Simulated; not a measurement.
# Ge7Y8Al4, r2SCAN: a self-consistent calculation at fixed positions

Program: an electronic-structure code (development build), plane waves with its own PAW datasets. The cell is a crystal's, with a point defect. It was generated, and needn't be a real material.

## Input

Lengths are in Å, energies in eV and positions fractional. Keys for the starting density, mixing and convergence are left out.

```yaml
crystal:
  lattice:
    - [7.312737, 0.048852, -0.034756]
    - [0.028367, 7.242374, 3.983121]
    - [-0.069337, -7.562535, 4.526325]
  atoms:
    - { symbol: Ge, position: [0.377535, 0.951357, 0.05522] }
    - { symbol: Ge, position: [0.367958, 0.440648, 0.571294] }
    - { symbol: Ge, position: [0.132834, 0.683715, 0.305643] }
    - { symbol: Ge, position: [0.131683, 0.201474, 0.822464] }
    - { symbol: Ge, position: [0.628447, 0.051701, 0.93755] }
    - { symbol: Ge, position: [0.904127, 0.802008, 0.182474] }
    - { symbol: Ge, position: [0.877879, 0.308547, 0.693486] }
    - { symbol: "Y", position: [0.18457, 0.083828, 0.397402] }
    - { symbol: "Y", position: [0.166214, 0.568033, 0.883073] }
    - { symbol: "Y", position: [0.311936, 0.34117, 0.170227] }
    - { symbol: "Y", position: [0.319501, 0.82082, 0.651971] }
    - { symbol: "Y", position: [0.827474, 0.403836, 0.091606] }
    - { symbol: "Y", position: [0.849017, 0.909033, 0.601684] }
    - { symbol: "Y", position: [0.700545, 0.163671, 0.336955] }
    - { symbol: "Y", position: [0.694139, 0.670723, 0.848531] }
    - { symbol: Al, position: [0.995983, 0.013469, 0.0016] }
    - { symbol: Al, position: [0.001417, 0.493796, 0.503119] }
    - { symbol: Al, position: [0.517255, 0.751031, 0.253139] }
    - { symbol: Al, position: [0.486276, 0.253985, 0.755779] }
kpoints:
  mp_grid: { grid: [3, 3, 3], shift: [0.5, 0.0, 0.5] }
magnetization:
  spin_polarized: false
scf:
  occupations: { method: fermi_dirac, width: 0.0853 }
  lower_state_search: "off"
hamiltonian:
  pseudopotentials: { kind: paw }
  xc: r2scan
basis:
  ecutwfc: 500
```

## Result

- Free energy: -63172.1770 eV per cell, -3324.8514 eV per atom (its zero depends on the PAW datasets)
- Energy extrapolated to zero smearing: -63172.0745 eV per cell
- Valence electrons: 198
- k-points at the start of the run: 14
- Spin: not polarised

Electrons near each atom are the smooth valence density's integral over a sphere (radii in Å: Ge 1.40, Y 1.40, Al 1.40). The spheres may overlap, only waves up to 11 Å⁻¹ are summed, and the values aren't ionic charges.

| Atom | Electrons |
|---|---|
| Ge 1 | 13.07 |
| Ge 2 | 13.08 |
| Ge 3 | 13.16 |
| Ge 4 | 13.13 |
| Ge 5 | 13.12 |
| Ge 6 | 13.12 |
| Ge 7 | 13.13 |
| Y 8 | 8.82 |
| Y 9 | 8.89 |
| Y 10 | 8.83 |
| Y 11 | 8.82 |
| Y 12 | 8.82 |
| Y 13 | 8.79 |
| Y 14 | 8.78 |
| Y 15 | 8.81 |
| Al 16 | 1.85 |
| Al 17 | 1.84 |
| Al 18 | 1.74 |
| Al 19 | 1.77 |

Long-wave Fourier components of the smooth valence density, as the integral over the cell of the density times exp(-iG·r), in electrons:

| h k l | d, Å | Re | Im |
|---|---|---|---|
| 0 0 1 | 7.610 | 14.2 | 6.24 |
| 0 1 -1 | 7.387 | -5.78 | 8.44 |
| 1 0 0 | 7.312 | 15.3 | -12.3 |
| 0 1 0 | 7.137 | 9.64 | -5.87 |
| 1 0 -1 | 5.311 | -2.69 | 13.7 |
| 1 0 1 | 5.235 | -10.7 | 6.29 |
| 1 1 -1 | 5.230 | -55.2 | -8.96 |
| 1 -1 1 | 5.164 | -43.4 | 0.42 |
| 1 -1 0 | 5.111 | -11.8 | 6.29 |
| 1 1 0 | 5.104 | -6.43 | 13.0 |
| 0 1 -2 | 4.404 | 6.90 | -10.8 |
| 0 1 1 | 4.246 | 27.9 | -3.34 |
| 0 2 -1 | 4.129 | 9.39 | -9.22 |
| 0 0 2 | 3.805 | -11.4 | -6.48 |

This state isn't known to be the ground state.
